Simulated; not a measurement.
# Ag6K2Se4, r2SCAN with spin-orbit coupling: a self-consistent calculation at fixed positions

Program: an electronic-structure code (development build), plane waves with its own PAW datasets. The cell is strained, with displaced atoms. It was generated, and needn't be a real material.

## Input

Lengths are in Å, energies in eV and positions fractional. Keys for the starting density, mixing and convergence are left out.

```yaml
crystal:
  lattice:
    - [-0.068632, 4.399963, 0.076976]
    - [8.607338, -2.329996, 0.260499]
    - [3.615162, -0.197895, -8.170845]
  atoms:
    - { symbol: Ag, position: [0.684835, 0.375635, 0.555685] }
    - { symbol: Ag, position: [0.280672, 0.62338, 0.446127] }
    - { symbol: K, position: [0.143112, 0.256454, 0.935842] }
    - { symbol: K, position: [0.915203, 0.757584, 0.040657] }
    - { symbol: Ag, position: [0.544582, 0.183004, 0.354686] }
    - { symbol: Ag, position: [0.410714, 0.822499, 0.6427] }
    - { symbol: Se, position: [0.45776, 0.025057, 0.804188] }
    - { symbol: Se, position: [0.466443, 0.959577, 0.240581] }
    - { symbol: Se, position: [0.247072, 0.421844, 0.258821] }
    - { symbol: Se, position: [0.767843, 0.600502, 0.726951] }
    - { symbol: Ag, position: [0.082297, 0.102533, 0.598897] }
    - { symbol: Ag, position: [0.931855, 0.909685, 0.392766] }
kpoints:
  mp_grid: { grid: [4, 3, 2], shift: [0.0, 0.5, 0.5] }
magnetization:
  noncollinear: true
  spin_orbit: true
scf:
  occupations: { method: fermi_dirac }
hamiltonian:
  pseudopotentials: { kind: paw_fr }
  xc: r2scan
basis:
  ecutwfc: 500
```

## Result

- Free energy: -70565.7857 eV per cell, -5880.4821 eV per atom (its zero depends on the PAW datasets)
- Energy extrapolated to zero smearing: -70565.7825 eV per cell
- Valence electrons: 196
- k-points at the start of the run: 12
- Spin: spinor wavefunctions, with every site's spin moment under 0.01 μB

Electrons near each atom are the smooth valence density's integral over a sphere (radii in Å: Ag 1.40, K 1.40, Se 1.40). The spheres may overlap, only waves up to 11 Å⁻¹ are summed, and the values aren't ionic charges.

| Atom | Electrons |
|---|---|
| Ag 1 | 17.90 |
| Ag 2 | 17.91 |
| K 3 | 7.80 |
| K 4 | 7.82 |
| Ag 5 | 18.07 |
| Ag 6 | 17.99 |
| Se 7 | 15.06 |
| Se 8 | 15.16 |
| Se 9 | 14.88 |
| Se 10 | 14.90 |
| Ag 11 | 18.04 |
| Ag 12 | 18.11 |

Long-wave Fourier components of the smooth valence density, as its integral over the cell times exp(-iG·r), in electrons:

| h k l | d, Å | Re | Im |
|---|---|---|---|
| 0 0 1 | 8.288 | -66.1 | -0.55 |
| 0 1 0 | 7.960 | 23.0 | 1.77 |
| 0 1 1 | 7.242 | -9.76 | -0.19 |
| 0 1 -1 | 4.902 | 8.61 | 0.34 |
| 0 1 2 | 4.408 | -5.12 | 6.48 |
| 0 2 1 | 4.259 | 16.7 | -2.88 |
| 1 -1 0 | 4.254 | -10.7 | -11.0 |
| 1 0 0 | 4.222 | -23.6 | -14.1 |
| 0 0 2 | 4.144 | -13.9 | 5.92 |
| 1 -1 -1 | 4.009 | -11.5 | 0.25 |
| 0 2 0 | 3.980 | 13.7 | 1.62 |
| 1 0 1 | 3.864 | -6.54 | 2.33 |
| 1 0 -1 | 3.668 | 20.5 | -0.83 |
| 0 2 2 | 3.621 | -19.2 | 3.33 |

This state isn't known to be the ground state.
